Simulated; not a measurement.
# TlS, r2SCAN: a self-consistent calculation at fixed positions

Program: an electronic-structure code (development build), plane waves with its own PAW datasets. The cell is a known structure type with other elements put in, at an estimated volume. It was generated, and needn't be a real material.

## Input

Lengths are in Å, energies in eV and positions fractional. Keys for the starting density, mixing and convergence are left out.

```yaml
crystal:
  lattice:
    - [0.0, 2.901095, 2.901095]
    - [2.901095, 0.0, 2.901095]
    - [2.901095, 2.901095, 0.0]
  atoms:
    - { symbol: Tl, position: [0.0, 0.0, 0.0] }
    - { symbol: S, position: [0.5, 0.5, 0.5] }
kpoints:
  mp_grid: { grid: [5, 5, 5], shift: [0.0, 0.0, 0.0] }
magnetization:
  spin_polarized: false
scf:
  occupations: { method: fermi_dirac }
  lower_state_search: "off"
hamiltonian:
  pseudopotentials: { kind: paw }
  xc: r2scan
basis:
  ecutwfc: 500
```

## Result

- Free energy: -12364.9157 eV per cell, -6182.4578 eV per atom (its zero depends on the PAW datasets)
- Energy extrapolated to zero smearing: -12364.8917 eV per cell
- Valence electrons: 19
- k-points at the start of the run: 10
- Spin: not polarised

Electrons near each atom are the smooth valence density's integral over a sphere (radii in Å: Tl 1.40, S 1.32). The spheres may overlap, only waves up to 11 Å⁻¹ are summed, and the values aren't ionic charges.

| Atom | Electrons |
|---|---|
| Tl 1 | 11.17 |
| S 2 | 5.19 |

Long-wave Fourier components of the smooth valence density, as its integral over the cell times exp(-iG·r), in electrons:

| h k l | d, Å | Re | Im |
|---|---|---|---|
| 0 0 1 | 3.350 | 4.58 | 0.00 |
| 0 1 0 | 3.350 | 4.58 | 0.00 |
| 1 0 0 | 3.350 | 4.58 | 0.00 |
| 1 1 1 | 3.350 | 4.58 | 0.00 |
| 0 1 1 | 2.901 | 9.14 | 0.00 |
| 1 0 1 | 2.901 | 9.14 | 0.00 |
| 1 1 0 | 2.901 | 9.14 | 0.00 |
| 0 1 -1 | 2.051 | 4.91 | 0.00 |
| 1 0 -1 | 2.051 | 4.91 | 0.00 |
| 1 1 2 | 2.051 | 4.91 | 0.00 |
| 1 -1 0 | 2.051 | 4.91 | 0.00 |
| 1 2 1 | 2.051 | 4.91 | 0.00 |
| 2 1 1 | 2.051 | 4.91 | 0.00 |
| 0 1 2 | 1.749 | 2.62 | 0.00 |

This state isn't known to be the ground state.
